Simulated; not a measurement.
# YIr2Si2, PBE0: a self-consistent calculation at fixed positions

Program: an electronic-structure code (development build), plane waves with its own PAW datasets. The cell is strained, with displaced atoms. It was generated, and needn't be a real material.

## Input

Lengths are in Å, energies in eV and positions fractional. Keys for the starting density, mixing and convergence are left out.

```yaml
crystal:
  lattice:
    - [0.017414, 3.926581, -0.002755]
    - [3.987917, 0.017414, 0.041496]
    - [1.951923, 1.975366, -4.783269]
  atoms:
    - { symbol: "Y", position: [0.993631, 0.028432, 0.961735] }
    - { symbol: Ir, position: [0.734961, 0.284402, 0.476769], spin: 1.0 }
    - { symbol: Ir, position: [0.213583, 0.801809, 0.516803], spin: -1.0 }
    - { symbol: Si, position: [0.426212, 0.379907, 0.215709] }
    - { symbol: Si, position: [0.581226, 0.664323, 0.744319] }
kpoints:
  mp_grid: { grid: [3, 3, 2], shift: [0, 0, 0] }
magnetization:
  spin_polarized: true
scf:
  occupations: { method: fermi_dirac }
hamiltonian:
  pseudopotentials: { kind: paw }
  xc: pbe0
basis:
  ecutwfc: 420
```

## Result

The hybrid ran on the mesh above. Its free energy and density were then corrected to a 5×5×4 mesh, by adding the change that a PBE run showed between the two meshes.

- Free energy: -28996.8958 eV per cell, -5799.3792 eV per atom (its zero depends on the PAW datasets)
- Valence electrons: 53
- k-points at the start of the run: 10
- Spin: collinear
- Total spin moment of the cell: about 0.2 μB

Electrons near each atom are the smooth valence density's integral over a sphere (radii in Å: Y 1.40, Ir 1.40, Si 1.40). The spheres may overlap, only waves up to 11 Å⁻¹ are summed, and the values aren't ionic charges. The spin moments are the program's own, from other spheres that don't overlap.

| Atom | Electrons | Spin moment, μB |
|---|---|---|
| Y 1 | 9.04 | 0.04 |
| Ir 2 | 16.57 | 0.03 |
| Ir 3 | 16.61 | 0.02 |
| Si 4 | 4.46 | 0.01 |
| Si 5 | 4.65 | 0.01 |

Long-wave Fourier components of the smooth valence density, as its integral over the cell times exp(-iG·r), in electrons:

| h k l | d, Å | Re | Im |
|---|---|---|---|
| 0 0 1 | 4.802 | -19.0 | 1.42 |
| 0 1 0 | 3.710 | 5.50 | -1.19 |
| 0 1 1 | 3.655 | -0.58 | 1.51 |
| 1 0 1 | 3.636 | 5.73 | 1.85 |
| 1 0 0 | 3.632 | 4.95 | 0.58 |
| 1 1 1 | 2.810 | -11.9 | 2.08 |
| 1 -1 0 | 2.785 | -10.4 | -6.55 |
| 0 1 -1 | 2.522 | 5.77 | -2.25 |
| 1 0 2 | 2.483 | 1.40 | 1.59 |
| 1 0 -1 | 2.479 | 1.31 | -1.30 |
| 0 1 2 | 2.471 | 9.04 | 0.14 |
| 1 1 0 | 2.440 | 19.6 | -2.28 |
| 1 -1 1 | 2.426 | 17.1 | 8.49 |
| 1 1 2 | 2.411 | 18.5 | 0.27 |

This state isn't known to be the ground state.
